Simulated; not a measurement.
# H4Al4Sr2, PBE: a self-consistent calculation at fixed positions

Program: an electronic-structure code (development build), plane waves with its own PAW datasets. The cell is disordered. It was generated, and needn't be a real material.

## Input

Lengths are in Å, energies in eV and positions fractional. Keys for the starting density, mixing and convergence are left out.

```yaml
crystal:
  lattice:
    - [5.244651, 0.128564, -0.325791]
    - [0.922742, 5.81162, 0.404349]
    - [-0.703237, -0.800072, 5.975437]
  atoms:
    - { symbol: H, position: [0.064853, 0.939098, 0.10733] }
    - { symbol: H, position: [0.271189, 0.51012, 0.984158] }
    - { symbol: H, position: [0.332978, 0.825316, 0.184415] }
    - { symbol: H, position: [0.051142, 0.188842, 0.128726] }
    - { symbol: Al, position: [0.651879, 0.410401, 0.923924] }
    - { symbol: Al, position: [0.110442, 0.247221, 0.791999] }
    - { symbol: Al, position: [0.403769, 0.82938, 0.807609] }
    - { symbol: Al, position: [0.926684, 0.729765, 0.838164] }
    - { symbol: Sr, position: [0.13768, 0.545086, 0.385896] }
    - { symbol: Sr, position: [0.683054, 0.084947, 0.32299] }
kpoints:
  mp_grid: { grid: [4, 3, 3], shift: [0.0, 0.5, 0.0] }
magnetization:
  spin_polarized: false
scf:
  occupations: { method: fermi_dirac }
  lower_state_search: "off"
hamiltonian:
  pseudopotentials: { kind: paw }
  xc: pbe
basis:
  ecutwfc: 420
```

## Result

- Free energy: -9299.1682 eV per cell, -929.9168 eV per atom (its zero depends on the PAW datasets)
- Energy extrapolated to zero smearing: -9299.1077 eV per cell
- Valence electrons: 36
- k-points at the start of the run: 19
- Spin: not polarised

Electrons near each atom are the smooth valence density's integral over a sphere (radii in Å: H 0.66, Al 1.40, Sr 1.40). The spheres may overlap, only waves up to 11 Å⁻¹ are summed, and the values aren't ionic charges.

| Atom | Electrons |
|---|---|
| H 1 | 0.57 |
| H 2 | 0.61 |
| H 3 | 0.57 |
| H 4 | 0.59 |
| Al 5 | 1.97 |
| Al 6 | 1.95 |
| Al 7 | 1.98 |
| Al 8 | 2.03 |
| Sr 9 | 8.08 |
| Sr 10 | 8.02 |

Long-wave Fourier components of the smooth valence density, as its integral over the cell times exp(-iG·r), in electrons:

| h k l | d, Å | Re | Im |
|---|---|---|---|
| 0 0 1 | 5.963 | -2.60 | -7.61 |
| 0 1 0 | 5.799 | -1.04 | -0.68 |
| 1 0 0 | 5.100 | 3.28 | -1.07 |
| 0 1 -1 | 4.266 | 3.52 | 2.38 |
| 1 0 -1 | 4.246 | -2.84 | 0.85 |
| 1 1 0 | 4.187 | -0.63 | 9.50 |
| 0 1 1 | 4.056 | -0.42 | -1.83 |
| 1 1 -1 | 3.749 | -5.53 | -6.45 |
| 1 0 1 | 3.588 | 0.08 | -0.36 |
| 1 -1 0 | 3.551 | -8.71 | 6.44 |
| 1 1 1 | 3.175 | 9.09 | -6.13 |
| 1 -1 -1 | 3.174 | 0.83 | -9.65 |
| 0 0 2 | 2.982 | -2.72 | 7.45 |
| 1 -1 1 | 2.941 | 9.17 | 3.02 |

This state isn't known to be the ground state.
